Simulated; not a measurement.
# Sc3RuC4O4SmClBi2, r2SCAN: a self-consistent calculation at fixed positions

Program: an electronic-structure code (development build), plane waves with its own PAW datasets. The cell is a stack of two films. It was generated, and needn't be a real material.

## Input

Lengths are in Å, energies in eV and positions fractional. Keys for the starting density, mixing and convergence are left out.

```yaml
crystal:
  lattice:
    - [3.643469, 0.017978, -0.000404]
    - [-0.020921, -4.226337, -0.05435]
    - [-0.001758, 0.203166, 15.638465]
  atoms:
    - { symbol: Sc, position: [0.060872, 0.231287, 0.339886] }
    - { symbol: Sc, position: [0.06752, 0.72135, 0.193225] }
    - { symbol: Sc, position: [0.556355, 0.221386, 0.102193] }
    - { symbol: Ru, position: [0.550083, 0.728439, 0.341127] }
    - { symbol: C, position: [0.07426, 0.872936, 0.054105] }
    - { symbol: C, position: [0.08032, 0.546952, 0.049054] }
    - { symbol: C, position: [0.569388, 0.050022, 0.242192] }
    - { symbol: C, position: [0.567037, 0.365228, 0.238785] }
    - { symbol: O, position: [0.944021, 0.933343, 0.654239] }
    - { symbol: O, position: [0.48707, 0.422121, 0.657385] }
    - { symbol: O, position: [0.968567, 0.940458, 0.846024] }
    - { symbol: O, position: [0.483716, 0.445556, 0.847596] }
    - { symbol: Sm, position: [0.962106, 0.444068, 0.749006] }
    - { symbol: Cl, position: [0.982643, 0.429095, 0.467059] }
    - { symbol: Bi, position: [0.475854, 0.944253, 0.58523] }
    - { symbol: Bi, position: [0.465977, 0.920273, 0.91653] }
kpoints:
  mp_grid: { grid: [5, 4, 2], shift: [0.0, 0.0, 0.5] }
magnetization:
  spin_polarized: false
scf:
  occupations: { method: fermi_dirac, width: 0.089 }
  lower_state_search: standard
hamiltonian:
  pseudopotentials: { kind: paw }
  xc: r2scan
basis:
  ecutwfc: 500
```

## Result

- Free energy: -49756.6230 eV per cell, -3109.7889 eV per atom (its zero depends on the PAW datasets)
- Energy extrapolated to zero smearing: -49756.4452 eV per cell
- Valence electrons: 142
- k-points at the start of the run: 20
- Spin: not polarised

Electrons near each atom are the smooth valence density's integral over a sphere (radii in Å: Sc 1.40, Ru 1.40, C 1.06, O 0.95, Sm 1.40, Cl 1.28, Bi 1.40). The spheres may overlap, only waves up to 11 Å⁻¹ are summed, and the values aren't ionic charges.

| Atom | Electrons |
|---|---|
| Sc 1 | 9.99 |
| Sc 2 | 9.81 |
| Sc 3 | 9.75 |
| Ru 4 | 15.31 |
| C 5 | 4.08 |
| C 6 | 4.02 |
| C 7 | 4.36 |
| C 8 | 4.33 |
| O 9 | 5.76 |
| O 10 | 5.70 |
| O 11 | 5.74 |
| O 12 | 5.67 |
| Sm 13 | 13.67 |
| Cl 14 | 6.36 |
| Bi 15 | 12.79 |
| Bi 16 | 12.79 |

Long-wave Fourier components of the smooth valence density, as its integral over the cell times exp(-iG·r), in electrons:

| h k l | d, Å | Re | Im |
|---|---|---|---|
| 0 0 1 | 15.635 | -0.50 | -0.52 |
| 0 0 2 | 7.817 | -20.4 | 3.48 |
| 0 0 3 | 5.212 | 10.0 | 6.57 |
| 0 1 0 | 4.225 | 3.18 | 6.38 |
| 0 1 -1 | 4.106 | 0.48 | 0.18 |
| 0 1 1 | 4.053 | 7.16 | 0.43 |
| 0 0 4 | 3.909 | -22.3 | -11.2 |
| 0 1 -2 | 3.758 | 20.2 | 4.79 |
| 0 1 2 | 3.677 | 9.53 | -1.33 |
| 1 0 0 | 3.643 | -8.53 | 1.21 |
| 1 0 -1 | 3.549 | 0.50 | -7.33 |
| 1 0 1 | 3.548 | -2.06 | 0.91 |
| 0 1 -3 | 3.324 | 18.3 | -23.4 |
| 1 0 -2 | 3.303 | -9.97 | -3.94 |

This state isn't known to be the ground state.
